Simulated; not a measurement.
# Br6Cs2U, PBE: a self-consistent calculation at fixed positions

Program: an electronic-structure code (development build), plane waves with its own PAW datasets. The cell matches entry 1530946 of the Crystallography Open Database, at 1.017 times its volume per atom.

## Input

Lengths are in Å, energies in eV and positions fractional. Keys for the starting density, mixing and convergence are left out.

```yaml
crystal:
  lattice:
    - [0.0, 5.565394, 5.565394]
    - [5.565394, 0.0, 5.565394]
    - [5.565394, 5.565394, 0.0]
  atoms:
    - { symbol: Br, position: [0.75, 0.25, 0.25] }
    - { symbol: Br, position: [0.25, 0.75, 0.25] }
    - { symbol: Br, position: [0.25, 0.75, 0.75] }
    - { symbol: Br, position: [0.75, 0.25, 0.75] }
    - { symbol: Br, position: [0.25, 0.25, 0.75] }
    - { symbol: Br, position: [0.75, 0.75, 0.25] }
    - { symbol: Cs, position: [0.25, 0.25, 0.25] }
    - { symbol: Cs, position: [0.75, 0.75, 0.75] }
    - { symbol: U, position: [0.0, 0.0, 0.0] }
kpoints:
  mp_grid: { grid: [3, 3, 3], shift: [0.0, 0.0, 0.0] }
magnetization:
  spin_polarized: false
scf:
  occupations: { method: fermi_dirac, width: 0.0304 }
  lower_state_search: "off"
hamiltonian:
  pseudopotentials: { kind: paw }
  xc: pbe
basis:
  ecutwfc: 420
```

## Result

- Free energy: -42145.0907 eV per cell, -4682.7879 eV per atom (its zero depends on the PAW datasets)
- Energy extrapolated to zero smearing: -42145.0244 eV per cell
- Valence electrons: 74
- k-points at the start of the run: 4
- Spin: not polarised

Electrons near each atom are the smooth valence density's integral over a sphere (radii in Å: Br 1.40, Cs 1.40, U 1.40). The spheres may overlap, only waves up to 11 Å⁻¹ are summed, and the values aren't ionic charges.

| Atom | Electrons |
|---|---|
| Br 1 | 6.10 |
| Br 2 | 6.10 |
| Br 3 | 6.10 |
| Br 4 | 6.10 |
| Br 5 | 6.10 |
| Br 6 | 6.10 |
| Cs 7 | 6.68 |
| Cs 8 | 6.68 |
| U 9 | 10.86 |

Long-wave Fourier components of the smooth valence density, as the integral over the cell of the density times exp(-iG·r), in electrons:

| h k l | d, Å | Re | Im |
|---|---|---|---|
| 0 0 1 | 6.426 | 11.0 | 0.00 |
| 0 1 0 | 6.426 | 11.0 | 0.00 |
| 1 0 0 | 6.426 | 11.0 | 0.00 |
| 1 1 1 | 6.426 | 11.0 | 0.00 |
| 0 1 1 | 5.565 | 8.73 | 0.00 |
| 1 0 1 | 5.565 | 8.73 | 0.00 |
| 1 1 0 | 5.565 | 8.73 | 0.00 |
| 0 1 -1 | 3.935 | 8.40 | 0.00 |
| 1 0 -1 | 3.935 | 8.40 | 0.00 |
| 1 1 2 | 3.935 | 8.40 | 0.00 |
| 1 2 1 | 3.935 | 8.40 | 0.00 |
| 1 -1 0 | 3.935 | 8.40 | 0.00 |
| 2 1 1 | 3.935 | 8.40 | 0.00 |
| 0 1 2 | 3.356 | 6.42 | 0.00 |

This state isn't known to be the ground state.
